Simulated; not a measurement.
# Ga2Na2P4K4, RPBE: a self-consistent calculation at fixed positions

Program: an electronic-structure code (development build), plane waves with its own PAW datasets. The cell is strained, with displaced atoms. It was generated, and needn't be a real material.

## Input

Lengths are in Å, energies in eV and positions fractional. Keys for the starting density, mixing and convergence are left out.

```yaml
crystal:
  lattice:
    - [0.01687, -0.080859, 6.743512]
    - [6.671994, -0.044175, 0.017429]
    - [3.279165, 7.52101, -3.454563]
  atoms:
    - { symbol: Ga, position: [0.768486, 0.489793, 0.002686] }
    - { symbol: Ga, position: [0.261747, 0.50769, 0.005577] }
    - { symbol: Na, position: [0.254732, 0.987272, 0.012041] }
    - { symbol: Na, position: [0.747285, 0.997114, 0.001715] }
    - { symbol: P, position: [0.58159, 0.612742, 0.181006] }
    - { symbol: P, position: [0.426491, 0.369791, 0.827416] }
    - { symbol: P, position: [0.918545, 0.806925, 0.809854] }
    - { symbol: P, position: [0.103032, 0.201134, 0.186805] }
    - { symbol: K, position: [0.836845, 0.425907, 0.654883] }
    - { symbol: K, position: [0.161048, 0.578164, 0.345166] }
    - { symbol: K, position: [0.672972, 0.075476, 0.347385] }
    - { symbol: K, position: [0.32102, 0.931485, 0.65119] }
kpoints:
  mp_grid: { grid: [3, 3, 3], shift: [0.5, 0.0, 0.0] }
magnetization:
  spin_polarized: false
scf:
  occupations: { method: gaussian, width: 0.0228 }
  lower_state_search: "off"
hamiltonian:
  pseudopotentials: { kind: paw }
  xc: rpbe
basis:
  ecutwfc: 420
```

## Result

- Free energy: -19764.6419 eV per cell, -1647.0535 eV per atom (its zero depends on the PAW datasets)
- Energy extrapolated to zero smearing: -19764.6419 eV per cell
- Valence electrons: 100
- k-points at the start of the run: 14
- Spin: not polarised

Electrons near each atom are the smooth valence density's integral over a sphere (radii in Å: Ga 1.40, Na 1.40, P 1.39, K 1.40). The spheres may overlap, only waves up to 11 Å⁻¹ are summed, and the values aren't ionic charges.

| Atom | Electrons |
|---|---|
| Ga 1 | 11.86 |
| Ga 2 | 11.93 |
| Na 3 | 8.35 |
| Na 4 | 8.33 |
| P 5 | 4.41 |
| P 6 | 4.37 |
| P 7 | 4.35 |
| P 8 | 4.39 |
| K 9 | 7.83 |
| K 10 | 7.83 |
| K 11 | 7.83 |
| K 12 | 7.83 |

Long-wave Fourier components of the smooth valence density, as its integral over the cell times exp(-iG·r), in electrons:

| h k l | d, Å | Re | Im |
|---|---|---|---|
| 0 0 1 | 7.501 | 30.2 | -1.43 |
| 1 0 -1 | 6.206 | 0.00 | -0.66 |
| 0 1 0 | 6.125 | -10.2 | 0.07 |
| 1 0 0 | 6.095 | 0.81 | -0.40 |
| 0 1 1 | 6.067 | -10.7 | 0.73 |
| 1 1 0 | 4.754 | 0.20 | 0.16 |
| 1 -1 -1 | 4.731 | -2.57 | 0.17 |
| 1 1 -1 | 4.064 | -7.80 | -0.03 |
| 1 0 -2 | 4.064 | 1.19 | 0.19 |
| 0 1 -1 | 4.026 | -5.81 | 0.03 |
| 1 -1 -2 | 4.015 | 7.65 | 1.14 |
| 1 -1 0 | 3.987 | -12.3 | -1.07 |
| 0 1 2 | 3.977 | -4.79 | 0.40 |
| 1 0 1 | 3.971 | -1.64 | 0.29 |

This state isn't known to be the ground state.
